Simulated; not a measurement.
# Th2, a composed functional: a self-consistent calculation at fixed positions

Program: an electronic-structure code (development build), plane waves with its own PAW datasets. The cell is a known structure type with other elements put in, at an estimated volume. It was generated, and needn't be a real material.

## Input

Lengths are in Å, energies in eV and positions fractional. Keys for the starting density, mixing and convergence are left out.

```yaml
crystal:
  lattice:
    - [2.125391, 3.681283, 0.0]
    - [-2.125391, 3.681283, 0.0]
    - [0.0, 0.0, 6.996331]
  atoms:
    - { symbol: Th, position: [0.3333, 0.3334, 0.25] }
    - { symbol: Th, position: [0.6666, 0.6667, 0.75] }
kpoints:
  mp_grid: { grid: [3, 3, 2], shift: [0, 0, 0] }
magnetization:
  spin_polarized: false
scf:
  occupations: { method: methfessel_paxton, width: 0.0374 }
hamiltonian:
  pseudopotentials: { kind: paw }
  xc: { preset: r2scan0, exx: 0.066 }
basis:
  ecutwfc: 500
```

## Result

The hybrid ran on the mesh above. Its free energy and density were then corrected to a 5×5×3 mesh, by adding the change that an r2SCAN run showed between the two meshes.

- Free energy: -26484.7804 eV per cell, -13242.3902 eV per atom (its zero depends on the PAW datasets)
- Valence electrons: 24
- k-points at the start of the run: 8
- Spin: not polarised

Electrons near each atom are the smooth valence density's integral over a sphere (radii in Å: Th 1.40). The spheres may overlap, only waves up to 11 Å⁻¹ are summed, and the values aren't ionic charges.

| Atom | Electrons |
|---|---|
| Th 1 | 8.26 |
| Th 2 | 8.26 |

Long-wave Fourier components of the smooth valence density, as its integral over the cell times exp(-iG·r), in electrons:

| h k l | d, Å | Re | Im |
|---|---|---|---|
| 0 1 0 | 3.681 | -5.22 | 0.00 |
| 1 0 0 | 3.681 | -5.22 | 0.00 |
| 1 1 0 | 3.681 | -5.21 | 0.00 |
| 0 0 2 | 3.498 | -9.55 | 0.00 |
| 0 1 1 | 3.258 | -7.28 | 0.00 |
| 0 1 -1 | 3.258 | 7.28 | 0.00 |
| 1 0 1 | 3.258 | -7.28 | 0.00 |
| 1 0 -1 | 3.258 | 7.28 | 0.00 |
| 1 1 1 | 3.258 | 7.28 | 0.00 |
| 1 1 -1 | 3.258 | -7.28 | 0.00 |
| 0 1 2 | 2.536 | 2.69 | 0.00 |
| 0 1 -2 | 2.536 | 2.69 | 0.00 |
| 1 0 2 | 2.536 | 2.69 | 0.00 |
| 1 0 -2 | 2.536 | 2.69 | 0.00 |

This state isn't known to be the ground state.
